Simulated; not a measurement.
# Rb6N12Tl2, r2SCAN: a self-consistent calculation at fixed positions

Program: an electronic-structure code (development build), plane waves with its own PAW datasets. The cell is disordered. It was generated, and needn't be a real material.

## Input

Lengths are in Å, energies in eV and positions fractional. Keys for the starting density, mixing and convergence are left out.

```yaml
crystal:
  lattice:
    - [7.755465, -1.320255, 0.83374]
    - [-0.782655, 6.978741, -0.24671]
    - [0.787612, -1.244943, 8.266836]
  atoms:
    - { symbol: Rb, position: [0.780653, 0.240329, 0.007676] }
    - { symbol: Rb, position: [0.471488, 0.12597, 0.38667] }
    - { symbol: "N", position: [0.482565, 0.755061, 0.140583] }
    - { symbol: "N", position: [0.125379, 0.693641, 0.59686] }
    - { symbol: "N", position: [0.980455, 0.819817, 0.52392] }
    - { symbol: "N", position: [0.010017, 0.808471, 0.800982] }
    - { symbol: Rb, position: [0.058313, 0.060058, 0.225884] }
    - { symbol: Rb, position: [0.767923, 0.471991, 0.66054] }
    - { symbol: Rb, position: [0.52463, 0.860683, 0.715233] }
    - { symbol: Rb, position: [0.238885, 0.214821, 0.813793] }
    - { symbol: "N", position: [0.039977, 0.56362, 0.8504] }
    - { symbol: "N", position: [0.701826, 0.879555, 0.359422] }
    - { symbol: "N", position: [0.81259, 0.089961, 0.517625] }
    - { symbol: "N", position: [0.232483, 0.535657, 0.673494] }
    - { symbol: "N", position: [0.685154, 0.818047, 0.97403] }
    - { symbol: "N", position: [0.136227, 0.587434, 0.041431] }
    - { symbol: "N", position: [0.124119, 0.413799, 0.457303] }
    - { symbol: "N", position: [0.902086, 0.013978, 0.69403] }
    - { symbol: Tl, position: [0.832951, 0.611371, 0.301605] }
    - { symbol: Tl, position: [0.199203, 0.688014, 0.309823] }
kpoints:
  mp_grid: { grid: [3, 3, 3], shift: [0.5, 0.0, 0.0] }
magnetization:
  spin_polarized: false
scf:
  occupations: { method: fermi_dirac, width: 0.1067 }
  lower_state_search: "off"
hamiltonian:
  pseudopotentials: { kind: paw }
  xc: r2scan
basis:
  ecutwfc: 500
```

## Result

- Free energy: -47166.7558 eV per cell, -2358.3378 eV per atom (its zero depends on the PAW datasets)
- Energy extrapolated to zero smearing: -47166.5259 eV per cell
- Valence electrons: 140
- k-points at the start of the run: 14
- Spin: not polarised

Electrons near each atom are the smooth valence density's integral over a sphere (radii in Å: Rb 1.40, N 1.02, Tl 1.40). The spheres may overlap, only waves up to 11 Å⁻¹ are summed, and the values aren't ionic charges.

| Atom | Electrons |
|---|---|
| Rb 1 | 7.50 |
| Rb 2 | 7.48 |
| N 3 | 4.31 |
| N 4 | 4.46 |
| N 5 | 4.48 |
| N 6 | 4.34 |
| Rb 7 | 7.51 |
| Rb 8 | 7.53 |
| Rb 9 | 7.51 |
| Rb 10 | 7.48 |
| N 11 | 4.37 |
| N 12 | 4.43 |
| N 13 | 4.36 |
| N 14 | 4.39 |
| N 15 | 4.28 |
| N 16 | 4.41 |
| N 17 | 4.35 |
| N 18 | 4.32 |
| Tl 19 | 11.36 |
| Tl 20 | 11.39 |

Long-wave Fourier components of the smooth valence density, as its integral over the cell times exp(-iG·r), in electrons:

| h k l | d, Å | Re | Im |
|---|---|---|---|
| 0 0 1 | 8.110 | -16.0 | -1.96 |
| 1 0 0 | 7.478 | 26.5 | 3.48 |
| 0 1 0 | 6.682 | -1.97 | 24.8 |
| 1 0 1 | 6.058 | -3.98 | 1.73 |
| 1 -1 0 | 5.736 | -15.7 | 3.92 |
| 0 1 -1 | 5.552 | -9.25 | -5.52 |
| 1 -1 1 | 5.375 | -2.81 | 11.2 |
| 1 0 -1 | 5.069 | -5.04 | -1.12 |
| 0 1 1 | 4.836 | 6.42 | -4.85 |
| 1 1 0 | 4.465 | -9.51 | 15.1 |
| 1 -1 -1 | 4.204 | 6.00 | 3.06 |
| 0 0 2 | 4.055 | -15.4 | 7.45 |
| 1 1 1 | 3.932 | -1.82 | -12.3 |
| 1 1 -1 | 3.891 | 4.56 | -9.95 |

This state isn't known to be the ground state.
